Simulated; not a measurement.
# O8Bi4Li4, BLYP: a self-consistent calculation at fixed positions

Program: an electronic-structure code (development build), plane waves with its own PAW datasets. The cell matches entry 1537421 of the Crystallography Open Database, at 1.038 times its volume per atom.

## Input

Lengths are in Å, energies in eV and positions fractional. Keys for the starting density, mixing and convergence are left out.

```yaml
crystal:
  lattice:
    - [-9.10208061, 2.62713852, 2.52031134]
    - [9.10208061, -2.62713852, 2.52031134]
    - [9.10208061, 2.62713852, -2.52031134]
  atoms:
    - { symbol: O, position: [0.769, 0.088, 0.857] }
    - { symbol: O, position: [0.231, 0.912, 0.143] }
    - { symbol: O, position: [0.731, 0.588, 0.319] }
    - { symbol: O, position: [0.269, 0.412, 0.681] }
    - { symbol: O, position: [0.261, 0.211, 0.472] }
    - { symbol: O, position: [0.739, 0.789, 0.528] }
    - { symbol: O, position: [0.239, 0.711, 0.95] }
    - { symbol: O, position: [0.761, 0.289, 0.05] }
    - { symbol: Bi, position: [0.2311, 0.0893, 0.3204] }
    - { symbol: Bi, position: [0.7689, 0.9107, 0.6796] }
    - { symbol: Bi, position: [0.2689, 0.5893, 0.8582] }
    - { symbol: Bi, position: [0.7311, 0.4107, 0.1418] }
    - { symbol: Li, position: [0.25, 0.5, 0.25] }
    - { symbol: Li, position: [0.25, 0.0, 0.75] }
    - { symbol: Li, position: [0.75, 0.5, 0.75] }
    - { symbol: Li, position: [0.75, 0.0, 0.25] }
kpoints:
  mp_grid: { grid: [5, 4, 4], shift: [0.0, 0.5, 0.0] }
magnetization:
  spin_polarized: false
scf:
  occupations: { method: fermi_dirac, width: 0.1 }
  lower_state_search: "off"
hamiltonian:
  pseudopotentials: { kind: paw }
  xc: blyp
basis:
  ecutwfc: 420
```

## Result

- Free energy: -55079.3725 eV per cell, -3442.4608 eV per atom (its zero depends on the PAW datasets)
- Energy extrapolated to zero smearing: -55079.3714 eV per cell
- Valence electrons: 120
- k-points at the start of the run: 40
- Spin: not polarised

Electrons near each atom are the smooth valence density's integral over a sphere (radii in Å: O 0.95, Bi 1.40, Li 1.40). The spheres may overlap, only waves up to 11 Å⁻¹ are summed, and the values aren't ionic charges.

| Atom | Electrons |
|---|---|
| O 1 | 5.51 |
| O 2 | 5.51 |
| O 3 | 5.51 |
| O 4 | 5.51 |
| O 5 | 5.63 |
| O 6 | 5.63 |
| O 7 | 5.63 |
| O 8 | 5.63 |
| Bi 9 | 12.58 |
| Bi 10 | 12.58 |
| Bi 11 | 12.58 |
| Bi 12 | 12.58 |
| Li 13 | 3.77 |
| Li 14 | 3.77 |
| Li 15 | 3.77 |
| Li 16 | 3.77 |

Long-wave Fourier components of the smooth valence density, as its integral over the cell times exp(-iG·r), in electrons:

| h k l | d, Å | Re | Im |
|---|---|---|---|
| 1 -1 -1 | 9.102 | 2.22 | 0.00 |
| 0 0 1 | 5.048 | 6.40 | 0.00 |
| 1 -1 0 | 5.048 | 6.40 | 0.00 |
| 2 -2 -2 | 4.551 | -18.2 | 0.00 |
| 1 -1 -2 | 3.972 | 0.30 | 0.00 |
| 2 -2 -1 | 3.972 | 0.30 | 0.00 |
| 0 1 1 | 3.378 | -23.3 | 0.00 |
| 1 0 -2 | 3.378 | -23.3 | 0.00 |
| 1 -2 0 | 3.378 | 23.3 | 0.00 |
| 2 -1 -1 | 3.378 | 23.3 | 0.00 |
| 3 -3 -3 | 3.034 | -58.0 | 0.00 |
| 2 -2 -3 | 2.993 | -6.69 | 0.00 |
| 3 -3 -2 | 2.993 | -6.69 | 0.00 |
| 1 -2 -2 | 2.841 | 5.32 | 0.00 |

This state isn't known to be the ground state.
